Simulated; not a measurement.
# C8Zn2Eu2, r2SCAN +U: a self-consistent calculation at fixed positions

Program: an electronic-structure code (development build), plane waves with its own PAW datasets. The cell is a known structure type with other elements put in, at an estimated volume. It was generated, and needn't be a real material.

## Input

Lengths are in Å, energies in eV and positions fractional. Keys for the starting density, mixing and convergence are left out.

```yaml
crystal:
  lattice:
    - [0.0, 5.11422, 0.0]
    - [5.11422, 0.0, 0.0]
    - [2.55711, 2.55711, -5.471409]
  atoms:
    - { symbol: C, position: [0.227, 0.322, 0.836] }
    - { symbol: C, position: [0.072, 0.187, 0.336] }
    - { symbol: C, position: [0.937, 0.842, 0.836] }
    - { symbol: C, position: [0.592, 0.477, 0.336] }
    - { symbol: C, position: [0.523, 0.928, 0.664] }
    - { symbol: C, position: [0.678, 0.063, 0.164] }
    - { symbol: C, position: [0.813, 0.408, 0.664] }
    - { symbol: C, position: [0.158, 0.773, 0.164] }
    - { symbol: Zn, position: [0.0, 0.0, 0.0] }
    - { symbol: Zn, position: [0.75, 0.25, 0.5] }
    - { symbol: Eu, position: [0.5, 0.5, 0.0] }
    - { symbol: Eu, position: [0.25, 0.75, 0.5] }
kpoints:
  mp_grid: { grid: [4, 4, 4], shift: [0.0, 0.0, 0.5] }
magnetization:
  spin_polarized: false
scf:
  occupations: { method: fermi_dirac }
hamiltonian:
  pseudopotentials: { kind: paw }
  xc: r2scan
  hubbard:
    projectors: all-electron-ortho-atomic
    sites: [{ species: Zn, l: d, u_eff: 7.6 }]
total_charge: 1
basis:
  ecutwfc: 500
```

## Result

- Free energy: -26183.4397 eV per cell, -2181.9533 eV per atom (its zero depends on the PAW datasets)
- Energy extrapolated to zero smearing: -26183.2043 eV per cell
- Valence electrons: 89
- k-points at the start of the run: 32 (the crystal's symmetry wasn't imposed)
- Spin: not polarised

Electrons near each atom are the smooth valence density's integral over a sphere (radii in Å: C 1.06, Zn 1.40, Eu 1.40). The spheres may overlap, only waves up to 11 Å⁻¹ are summed, and the values aren't ionic charges.

| Atom | Electrons |
|---|---|
| C 1 | 3.57 |
| C 2 | 3.57 |
| C 3 | 3.57 |
| C 4 | 3.57 |
| C 5 | 3.57 |
| C 6 | 3.57 |
| C 7 | 3.57 |
| C 8 | 3.57 |
| Zn 9 | 13.84 |
| Zn 10 | 13.84 |
| Eu 11 | 15.03 |
| Eu 12 | 15.03 |

Eigenvalues of the Hubbard occupation matrices (for one spin):

- Zn 9 3d: 0.95 0.96 0.96 0.99 0.99
- Zn 10 3d: 0.95 0.96 0.96 0.99 0.99

Long-wave Fourier components of the smooth valence density, as its integral over the cell times exp(-iG·r), in electrons:

| h k l | d, Å | Re | Im |
|---|---|---|---|
| 0 1 0 | 4.633 | -0.90 | 0.90 |
| 0 1 1 | 4.633 | -0.90 | -0.90 |
| 1 0 0 | 4.633 | -0.90 | -0.90 |
| 1 0 1 | 4.633 | -0.90 | 0.90 |
| 1 1 0 | 3.017 | 36.4 | 0.00 |
| 1 1 2 | 3.017 | 36.4 | 0.00 |
| 1 -1 1 | 3.017 | 36.4 | 0.00 |
| 1 -1 -1 | 3.017 | 36.4 | 0.00 |
| 0 1 -1 | 2.970 | 1.43 | 1.43 |
| 1 0 -1 | 2.970 | 1.43 | -1.43 |
| 0 1 2 | 2.970 | 1.43 | -1.43 |
| 1 0 2 | 2.970 | 1.43 | 1.43 |
| 0 0 2 | 2.736 | 25.6 | 0.00 |
| 0 2 1 | 2.557 | 22.4 | 0.00 |

This state isn't known to be the ground state.
